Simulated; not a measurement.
# Co2Ge, PBE: a self-consistent calculation at fixed positions

Program: an electronic-structure code (development build), plane waves with its own PAW datasets. The cell is a crystal's, with a point defect. It was generated, and needn't be a real material.

## Input

Lengths are in Å, energies in eV and positions fractional. Keys for the starting density, mixing and convergence are left out.

```yaml
crystal:
  lattice:
    - [-0.035749, 2.902338, 2.864486]
    - [2.839617, -0.047746, 2.876482]
    - [2.847572, 2.922289, -0.055701]
  atoms:
    - { symbol: Co, position: [0.221265, 0.223881, 0.308539] }
    - { symbol: Co, position: [0.661998, 0.828775, 0.73026] }
    - { symbol: Ge, position: [0.099169, 0.887106, 0.950671] }
kpoints:
  mp_grid: { grid: [5, 5, 5], shift: [0.5, 0.5, 0.5] }
magnetization:
  spin_polarized: false
scf:
  occupations: { method: fermi_dirac }
  lower_state_search: "off"
hamiltonian:
  pseudopotentials: { kind: paw }
  xc: pbe
basis:
  ecutwfc: 420
```

## Result

- Free energy: -14544.4822 eV per cell, -4848.1607 eV per atom (its zero depends on the PAW datasets)
- Energy extrapolated to zero smearing: -14544.3853 eV per cell
- Valence electrons: 48
- k-points at the start of the run: 63
- Spin: not polarised

Electrons near each atom are the smooth valence density's integral over a sphere (radii in Å: Co 1.39, Ge 1.40). The spheres may overlap, only waves up to 11 Å⁻¹ are summed, and the values aren't ionic charges.

| Atom | Electrons |
|---|---|
| Co 1 | 16.55 |
| Co 2 | 16.87 |
| Ge 3 | 13.72 |

Long-wave Fourier components of the smooth valence density, as its integral over the cell times exp(-iG·r), in electrons:

| h k l | d, Å | Re | Im |
|---|---|---|---|
| 0 0 1 | 3.378 | 3.31 | 3.97 |
| 0 1 0 | 3.365 | 16.3 | 5.28 |
| 1 0 0 | 3.349 | 3.62 | -7.79 |
| 1 1 1 | 3.293 | 12.1 | 4.12 |
| 1 0 1 | 2.936 | -12.8 | -8.47 |
| 1 1 0 | 2.897 | -14.5 | -4.15 |
| 0 1 1 | 2.861 | -18.5 | 15.1 |
| 0 1 -1 | 2.087 | 23.5 | 2.16 |
| 1 -1 0 | 2.059 | 16.4 | 1.45 |
| 1 0 -1 | 2.052 | 21.5 | 3.23 |
| 1 1 2 | 2.039 | 23.9 | 4.04 |
| 2 1 1 | 2.038 | 23.9 | 6.38 |
| 1 2 1 | 2.020 | 22.1 | 4.96 |
| 1 -1 1 | 1.778 | -7.56 | -10.4 |

This state isn't known to be the ground state.
